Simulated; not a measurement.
# Br4P6, r2SCAN: a self-consistent calculation at fixed positions

Program: an electronic-structure code (development build), plane waves with its own PAW datasets. The cell is a known structure type with other elements put in, then strained and with its atoms displaced. It was generated, and needn't be a real material.

## Input

Lengths are in Å, energies in eV and positions fractional. Keys for the starting density, mixing and convergence are left out.

```yaml
crystal:
  lattice:
    - [-4.525939, -0.014722, 4.198221]
    - [4.491644, -0.040611, 4.161525]
    - [-0.036789, 6.741131, 4.134953]
  atoms:
    - { symbol: Br, position: [0.72388, 0.289825, 0.004181] }
    - { symbol: Br, position: [0.230224, 0.717174, 0.017196] }
    - { symbol: Br, position: [0.784164, 0.258408, 0.488628] }
    - { symbol: Br, position: [0.227329, 0.770791, 0.478944] }
    - { symbol: P, position: [0.124237, 0.137161, 0.137511] }
    - { symbol: P, position: [0.284399, 0.257048, 0.868382] }
    - { symbol: P, position: [0.859716, 0.879846, 0.852516] }
    - { symbol: P, position: [0.728474, 0.715859, 0.15119] }
    - { symbol: P, position: [0.875899, 0.836991, 0.295586] }
    - { symbol: P, position: [0.152835, 0.137514, 0.72602] }
kpoints:
  mp_grid: { grid: [3, 3, 3], shift: [0.0, 0.5, 0.5] }
magnetization:
  spin_polarized: false
scf:
  occupations: { method: fermi_dirac }
  lower_state_search: "off"
hamiltonian:
  pseudopotentials: { kind: paw }
  xc: r2scan
basis:
  ecutwfc: 500
```

## Result

- Free energy: -15718.4067 eV per cell, -1571.8407 eV per atom (its zero depends on the PAW datasets)
- Energy extrapolated to zero smearing: -15718.2527 eV per cell
- Valence electrons: 58
- k-points at the start of the run: 14
- Spin: not polarised

Electrons near each atom are the smooth valence density's integral over a sphere (radii in Å: Br 1.40, P 1.39). The spheres may overlap, only waves up to 11 Å⁻¹ are summed, and the values aren't ionic charges.

| Atom | Electrons |
|---|---|
| Br 1 | 5.93 |
| Br 2 | 5.98 |
| Br 3 | 5.90 |
| Br 4 | 5.90 |
| P 5 | 5.19 |
| P 6 | 5.36 |
| P 7 | 4.86 |
| P 8 | 4.88 |
| P 9 | 4.94 |
| P 10 | 5.05 |

Long-wave Fourier components of the smooth valence density, as its integral over the cell times exp(-iG·r), in electrons:

| h k l | d, Å | Re | Im |
|---|---|---|---|
| 0 0 1 | 6.768 | 8.21 | -1.98 |
| 1 0 0 | 5.616 | 9.95 | -0.27 |
| 0 1 0 | 5.594 | 6.22 | -0.15 |
| 1 0 1 | 5.591 | 5.01 | -1.45 |
| 0 1 1 | 5.537 | 6.65 | 0.32 |
| 1 -1 0 | 4.509 | 0.20 | -3.19 |
| 1 1 1 | 4.179 | -3.67 | 0.14 |
| 1 -1 1 | 3.763 | 5.14 | 0.65 |
| 1 -1 -1 | 3.742 | 5.82 | -2.04 |
| 0 1 -1 | 3.653 | -6.04 | -1.73 |
| 1 0 -1 | 3.649 | -4.45 | 0.20 |
| 1 0 2 | 3.629 | -2.35 | -0.01 |
| 0 1 2 | 3.605 | -4.44 | 0.14 |
| 1 1 0 | 3.577 | 8.55 | -0.26 |

This state isn't known to be the ground state.
